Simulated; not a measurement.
# AgCrSe2, PBE with spin-orbit coupling: a self-consistent calculation at fixed positions

Program: an electronic-structure code (development build), plane waves with its own PAW datasets. The cell matches entry 9012116 of the Crystallography Open Database, at 1.045 times its volume per atom.

## Input

Lengths are in Å, energies in eV and positions fractional. Keys for the starting density, mixing and convergence are left out.

```yaml
crystal:
  lattice:
    - [1.87202, 3.242432, 0.0]
    - [-1.87202, 3.242432, 0.0]
    - [-1.87202, 1.080807, 7.111016]
  atoms:
    - { symbol: Ag, position: [0.1518, 0.6964, 0.4554] }
    - { symbol: Cr, position: [0.0, 0.0, 0.0], spin: 3, spin_axis: [-0.96073, 0.06833, 0.26892] }
    - { symbol: Se, position: [0.2694, 0.4612, 0.8082] }
    - { symbol: Se, position: [0.7335, 0.533, 0.2005] }
kpoints:
  mp_grid: { grid: [6, 6, 3], shift: [0.0, 0.0, 0.0] }
magnetization:
  noncollinear: true
  spin_orbit: true
scf:
  occupations: { method: methfessel_paxton, width: 0.0114 }
hamiltonian:
  pseudopotentials: { kind: paw_fr }
  xc: pbe
basis:
  ecutwfc: 420
```

## Result

- Free energy: -21910.6572 eV per cell, -5477.6643 eV per atom (its zero depends on the PAW datasets)
- Energy extrapolated to zero smearing: -21910.6572 eV per cell
- Valence electrons: 65
- k-points at the start of the run: 108
- Spin: spinor wavefunctions
- Total spin moment of the cell: about (-2.9, 0.2, 0.8) μB

Electrons near each atom are the smooth valence density's integral over a sphere (radii in Å: Ag 1.40, Cr 1.40, Se 1.40). The spheres may overlap, only waves up to 11 Å⁻¹ are summed, and the values aren't ionic charges. The spin moments are the program's own, under a smooth weight round each atom that overlaps its neighbours', so an atom can show some of a neighbour's spin and they needn't add up to the total.

| Atom | Electrons | Spin moment (x, y, z), μB |
|---|---|---|
| Ag 1 | 17.95 | 0.00, 0.00, 0.00 |
| Cr 2 | 13.20 | -2.62, 0.19, 0.73 |
| Se 3 | 15.14 | 0.04, 0.00, -0.01 |
| Se 4 | 15.13 | 0.02, 0.00, -0.01 |

Long-wave Fourier components of the smooth valence density, as its integral over the cell times exp(-iG·r), in electrons:

| h k l | d, Å | Re | Im |
|---|---|---|---|
| 0 0 1 | 7.111 | 5.83 | -5.08 |
| 0 0 2 | 3.555 | 3.51 | 8.49 |
| 0 1 1 | 3.206 | 14.8 | -10.7 |
| 1 0 0 | 3.206 | 14.8 | -10.7 |
| 1 1 0 | 3.206 | 14.8 | 10.7 |
| 0 1 0 | 3.102 | -16.4 | 11.8 |
| 1 0 -1 | 3.102 | -16.4 | 11.8 |
| 1 1 1 | 3.102 | -16.4 | -11.8 |
| 1 1 -1 | 2.771 | 18.1 | -6.75 |
| 0 1 2 | 2.771 | 18.1 | 6.75 |
| 1 0 1 | 2.771 | 18.1 | 6.75 |
| 0 1 -1 | 2.582 | -1.43 | -11.7 |
| 1 0 -2 | 2.582 | -1.42 | -11.7 |
| 1 1 2 | 2.582 | -1.42 | 11.7 |

This state isn't known to be the ground state.
